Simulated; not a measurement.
# HoSe2Na, PBE +U: a self-consistent calculation at fixed positions

Program: an electronic-structure code (development build), plane waves with its own PAW datasets. The cell is a known structure type with other elements put in, at an estimated volume. It was generated, and needn't be a real material.

## Input

Lengths are in Å, energies in eV and positions fractional. Keys for the starting density, mixing and convergence are left out.

```yaml
crystal:
  lattice:
    - [2.048262, 3.547693, 0.0]
    - [-2.048262, 3.547693, 0.0]
    - [0.0, -2.365125, 6.850024]
  symmetry: { detect: false, time_reversal: true }
  atoms:
    - { symbol: Ho, position: [0.0, 0.0, 0.0] }
    - { symbol: Se, position: [0.25749, 0.25749, 0.77247] }
    - { symbol: Se, position: [0.74251, 0.74251, 0.22753] }
    - { symbol: Na, position: [0.5, 0.5, 0.5] }
kpoints:
  mp_grid: { grid: [5, 5, 3], shift: [0.0, 0.0, 0.0] }
magnetization:
  spin_polarized: false
scf:
  occupations: { method: methfessel_paxton, width: 0.1101 }
hamiltonian:
  pseudopotentials: { kind: paw }
  xc: pbe
  hubbard:
    projectors: all-electron-ortho-atomic
    sites: [{ species: Ho, l: f, u: 5.81, j: 0.75 }]
basis:
  ecutwfc: 420
```

## Result

- Free energy: -23745.3238 eV per cell, -5936.3309 eV per atom (its zero depends on the PAW datasets)
- Energy extrapolated to zero smearing: -23745.3240 eV per cell
- Valence electrons: 62
- k-points at the start of the run: 38
- Spin: not polarised

Electrons near each atom are the smooth valence density's integral over a sphere (radii in Å: Ho 1.40, Se 1.40, Na 1.40). The spheres may overlap, only waves up to 11 Å⁻¹ are summed, and the values aren't ionic charges.

| Atom | Electrons |
|---|---|
| Ho 1 | 18.83 |
| Se 2 | 15.12 |
| Se 3 | 15.12 |
| Na 4 | 8.25 |

Eigenvalues of the Hubbard occupation matrices (for one spin):

- Ho 1 4f: 0.04 0.13 1.00 1.00 1.00 1.00 1.00

Long-wave Fourier components of the smooth valence density, as its integral over the cell times exp(-iG·r), in electrons:

| h k l | d, Å | Re | Im |
|---|---|---|---|
| 0 0 1 | 6.850 | 14.7 | 0.00 |
| 0 1 0 | 3.496 | 6.61 | 0.00 |
| 1 0 0 | 3.496 | 6.61 | 0.00 |
| 1 1 -1 | 3.496 | 6.61 | 0.00 |
| 0 0 2 | 3.425 | -1.14 | 0.00 |
| 1 1 0 | 3.353 | -1.96 | 0.00 |
| 0 1 -1 | 3.353 | -1.95 | 0.00 |
| 1 0 -1 | 3.353 | -1.95 | 0.00 |
| 0 1 1 | 2.919 | 40.9 | 0.00 |
| 1 0 1 | 2.919 | 40.9 | 0.00 |
| 1 1 -2 | 2.919 | 40.8 | 0.00 |
| 1 1 1 | 2.686 | 1.37 | 0.00 |
| 0 1 -2 | 2.686 | 1.36 | 0.00 |
| 1 0 -2 | 2.686 | 1.36 | 0.00 |

This state isn't known to be the ground state.
